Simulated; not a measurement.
# CoTeF6Cs2, r2SCAN with spin-orbit coupling: a self-consistent calculation at fixed positions

Program: an electronic-structure code (development build), plane waves with its own PAW datasets. The cell is a known structure type with other elements put in, at an estimated volume. It was generated, and needn't be a real material.

## Input

Lengths are in Å, energies in eV and positions fractional. Keys for the starting density, mixing and convergence are left out.

```yaml
crystal:
  lattice:
    - [0.0, 4.494257, 4.494257]
    - [4.494257, 0.0, 4.494257]
    - [4.494257, 4.494257, 0.0]
  atoms:
    - { symbol: Co, position: [0.5, 0.5, 0.5] }
    - { symbol: Te, position: [0.0, 0.0, 0.0] }
    - { symbol: F, position: [0.785, 0.215, 0.215] }
    - { symbol: F, position: [0.215, 0.785, 0.215] }
    - { symbol: F, position: [0.215, 0.785, 0.785] }
    - { symbol: F, position: [0.785, 0.215, 0.785] }
    - { symbol: F, position: [0.215, 0.215, 0.785] }
    - { symbol: F, position: [0.785, 0.785, 0.215] }
    - { symbol: Cs, position: [0.25, 0.25, 0.25] }
    - { symbol: Cs, position: [0.75, 0.75, 0.75] }
kpoints:
  mp_grid: { grid: [4, 4, 4], shift: [0.0, 0.0, 0.0] }
magnetization:
  noncollinear: true
  spin_orbit: true
scf:
  occupations: { method: fermi_dirac }
hamiltonian:
  pseudopotentials: { kind: paw_fr }
  xc: r2scan
basis:
  ecutwfc: 500
```

## Result

- Free energy: -28315.6652 eV per cell, -2831.5665 eV per atom (its zero depends on the PAW datasets)
- Energy extrapolated to zero smearing: -28315.5112 eV per cell
- Valence electrons: 93
- k-points at the start of the run: 8
- Spin: spinor wavefunctions, with every site's spin moment under 0.01 μB

Electrons near each atom are the smooth valence density's integral over a sphere (radii in Å: Co 1.39, Te 1.40, F 0.96, Cs 1.40). The spheres may overlap, only waves up to 11 Å⁻¹ are summed, and the values aren't ionic charges.

| Atom | Electrons |
|---|---|
| Co 1 | 15.96 |
| Te 2 | 15.12 |
| F 3 | 6.79 |
| F 4 | 6.79 |
| F 5 | 6.79 |
| F 6 | 6.79 |
| F 7 | 6.79 |
| F 8 | 6.79 |
| Cs 9 | 6.67 |
| Cs 10 | 6.67 |

Long-wave Fourier components of the smooth valence density, as its integral over the cell times exp(-iG·r), in electrons:

| h k l | d, Å | Re | Im |
|---|---|---|---|
| 0 0 1 | 5.189 | 5.90 | 0.00 |
| 0 1 0 | 5.189 | 5.90 | 0.00 |
| 1 0 0 | 5.189 | 5.90 | 0.00 |
| 1 1 1 | 5.189 | 5.90 | 0.00 |
| 0 1 1 | 4.494 | 30.0 | 0.00 |
| 1 0 1 | 4.494 | 30.0 | 0.00 |
| 1 1 0 | 4.494 | 30.0 | 0.00 |
| 0 1 -1 | 3.178 | 20.2 | 0.00 |
| 1 0 -1 | 3.178 | 20.2 | 0.00 |
| 1 1 2 | 3.178 | 20.2 | 0.00 |
| 1 -1 0 | 3.178 | 20.2 | 0.00 |
| 1 2 1 | 3.178 | 20.2 | 0.00 |
| 2 1 1 | 3.178 | 20.2 | 0.00 |
| 0 1 2 | 2.710 | -5.38 | 0.00 |

This state isn't known to be the ground state.
